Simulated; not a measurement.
# Si7C8, PBE: a self-consistent calculation at fixed positions

Program: an electronic-structure code (development build), plane waves with its own PAW datasets. The cell is a crystal's, with a point defect. It was generated, and needn't be a real material.

## Input

Lengths are in Å, energies in eV and positions fractional. Keys for the starting density, mixing and convergence are left out.

```yaml
crystal:
  lattice:
    - [0.0, 4.4235668, 4.4235668]
    - [4.4235668, 0.0, 4.4235668]
    - [4.4235668, 4.4235668, 0.0]
  atoms:
    - { symbol: Si, position: [0.0, 0.0, 0.5] }
    - { symbol: Si, position: [0.0, 0.5, 0.0] }
    - { symbol: Si, position: [0.0, 0.5, 0.5] }
    - { symbol: Si, position: [0.5, 0.0, 0.0] }
    - { symbol: Si, position: [0.5, 0.0, 0.5] }
    - { symbol: Si, position: [0.5, 0.5, 0.0] }
    - { symbol: Si, position: [0.5, 0.5, 0.5] }
    - { symbol: C, position: [0.125, 0.125, 0.125], spin: 0.5 }
    - { symbol: C, position: [0.125, 0.125, 0.625], spin: 0.5 }
    - { symbol: C, position: [0.125, 0.625, 0.125], spin: 0.5 }
    - { symbol: C, position: [0.125, 0.625, 0.625] }
    - { symbol: C, position: [0.625, 0.125, 0.125], spin: 0.5 }
    - { symbol: C, position: [0.625, 0.125, 0.625] }
    - { symbol: C, position: [0.625, 0.625, 0.125] }
    - { symbol: C, position: [0.625, 0.625, 0.625] }
kpoints:
  mp_grid: { grid: [4, 4, 4], shift: [0.0, 0.0, 0.0] }
magnetization:
  spin_polarized: true
scf:
  occupations: { method: gaussian, width: 0.0302 }
hamiltonian:
  pseudopotentials: { kind: paw }
  xc: pbe
basis:
  ecutwfc: 420
```

## Result

- Free energy: -6453.9491 eV per cell, -430.2633 eV per atom (its zero depends on the PAW datasets)
- Energy extrapolated to zero smearing: -6453.9486 eV per cell
- Valence electrons: 60
- k-points at the start of the run: 8
- Spin: collinear, with every site's spin moment under 0.01 μB

Electrons near each atom are the smooth valence density's integral over a sphere (radii in Å: Si 1.40, C 1.06). The spheres may overlap, only waves up to 11 Å⁻¹ are summed, and the values aren't ionic charges.

| Atom | Electrons |
|---|---|
| Si 1 | 4.32 |
| Si 2 | 4.32 |
| Si 3 | 4.32 |
| Si 4 | 4.32 |
| Si 5 | 4.32 |
| Si 6 | 4.32 |
| Si 7 | 4.34 |
| C 8 | 3.82 |
| C 9 | 3.82 |
| C 10 | 3.82 |
| C 11 | 4.16 |
| C 12 | 3.82 |
| C 13 | 4.16 |
| C 14 | 4.16 |
| C 15 | 4.16 |

Long-wave Fourier components of the smooth valence density, as its integral over the cell times exp(-iG·r), in electrons:

| h k l | d, Å | Re | Im |
|---|---|---|---|
| 0 0 1 | 5.108 | -2.55 | 0.08 |
| 0 1 0 | 5.108 | -2.55 | 0.08 |
| 1 0 0 | 5.108 | -2.55 | 0.08 |
| 1 1 1 | 5.108 | -2.55 | -0.08 |
| 0 1 1 | 4.424 | -2.12 | 0.00 |
| 1 0 1 | 4.424 | -2.12 | 0.00 |
| 1 1 0 | 4.424 | -2.12 | 0.00 |
| 0 1 -1 | 3.128 | -1.17 | 0.00 |
| 1 0 -1 | 3.128 | -1.17 | 0.00 |
| 1 1 2 | 3.128 | -1.17 | 0.00 |
| 1 2 1 | 3.128 | -1.17 | 0.00 |
| 1 -1 0 | 3.128 | -1.17 | 0.00 |
| 2 1 1 | 3.128 | -1.17 | 0.00 |
| 0 1 2 | 2.667 | -0.59 | 0.16 |

This state isn't known to be the ground state.
